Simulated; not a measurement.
# MoKS2, a composed functional: a self-consistent calculation at fixed positions

Program: an electronic-structure code (development build), plane waves with its own PAW datasets. The cell is a known structure type with other elements put in, then strained and with its atoms displaced. It was generated, and needn't be a real material.

## Input

Lengths are in Å, energies in eV and positions fractional. Keys for the starting density, mixing and convergence are left out.

```yaml
crystal:
  lattice:
    - [3.873888, 0.151464, -0.012068]
    - [-1.805772, 3.347657, -0.004903]
    - [-0.109338, -2.305164, 6.993961]
  atoms:
    - { symbol: Mo, position: [0.476576, 0.00075, 0.533118] }
    - { symbol: K, position: [0.834335, 0.883408, 0.991182] }
    - { symbol: S, position: [0.274335, 0.531409, 0.742345] }
    - { symbol: S, position: [0.72219, 0.461449, 0.285631] }
kpoints:
  mp_grid: { grid: [3, 4, 2], shift: [0, 0, 0] }
magnetization:
  spin_polarized: false
scf:
  occupations: { method: fermi_dirac }
hamiltonian:
  pseudopotentials: { kind: paw }
  xc:
    exchange: pbe
    correlation: pbe
    exx: { coeff: 0.204, omega: 0.11 }
basis:
  ecutwfc: 420
```

## Result

The hybrid ran on the mesh above. Its free energy and density were then corrected to a 5×6×3 mesh, by adding the change that a PBE run showed between the two meshes.

- Free energy: -8300.8016 eV per cell, -2075.2004 eV per atom (its zero depends on the PAW datasets)
- Valence electrons: 35
- k-points at the start of the run: 14
- Spin: not polarised

Electrons near each atom are the smooth valence density's integral over a sphere (radii in Å: Mo 1.40, K 1.40, S 1.32). The spheres may overlap, only waves up to 11 Å⁻¹ are summed, and the values aren't ionic charges.

| Atom | Electrons |
|---|---|
| Mo 1 | 12.06 |
| K 2 | 8.05 |
| S 3 | 5.39 |
| S 4 | 5.20 |

Long-wave Fourier components of the smooth valence density, as its integral over the cell times exp(-iG·r), in electrons:

| h k l | d, Å | Re | Im |
|---|---|---|---|
| 0 0 1 | 6.987 | -5.62 | 3.05 |
| 0 0 2 | 3.493 | 7.27 | -1.78 |
| 1 0 0 | 3.430 | -6.66 | 3.60 |
| 0 1 -1 | 3.374 | -1.72 | 2.06 |
| 1 0 -1 | 3.312 | 5.01 | 6.94 |
| 0 1 0 | 3.242 | 6.38 | 3.45 |
| 1 -1 0 | 3.220 | -3.28 | 0.41 |
| 1 -1 1 | 3.109 | 7.31 | 1.95 |
| 1 0 1 | 2.889 | 14.3 | 3.50 |
| 0 1 -2 | 2.869 | 14.7 | 6.54 |
| 1 -1 -1 | 2.769 | 15.6 | 4.02 |
| 1 0 -2 | 2.689 | -1.25 | 0.34 |
| 0 1 1 | 2.640 | -3.70 | 4.56 |
| 1 -1 2 | 2.570 | -1.05 | 3.15 |

This state isn't known to be the ground state.
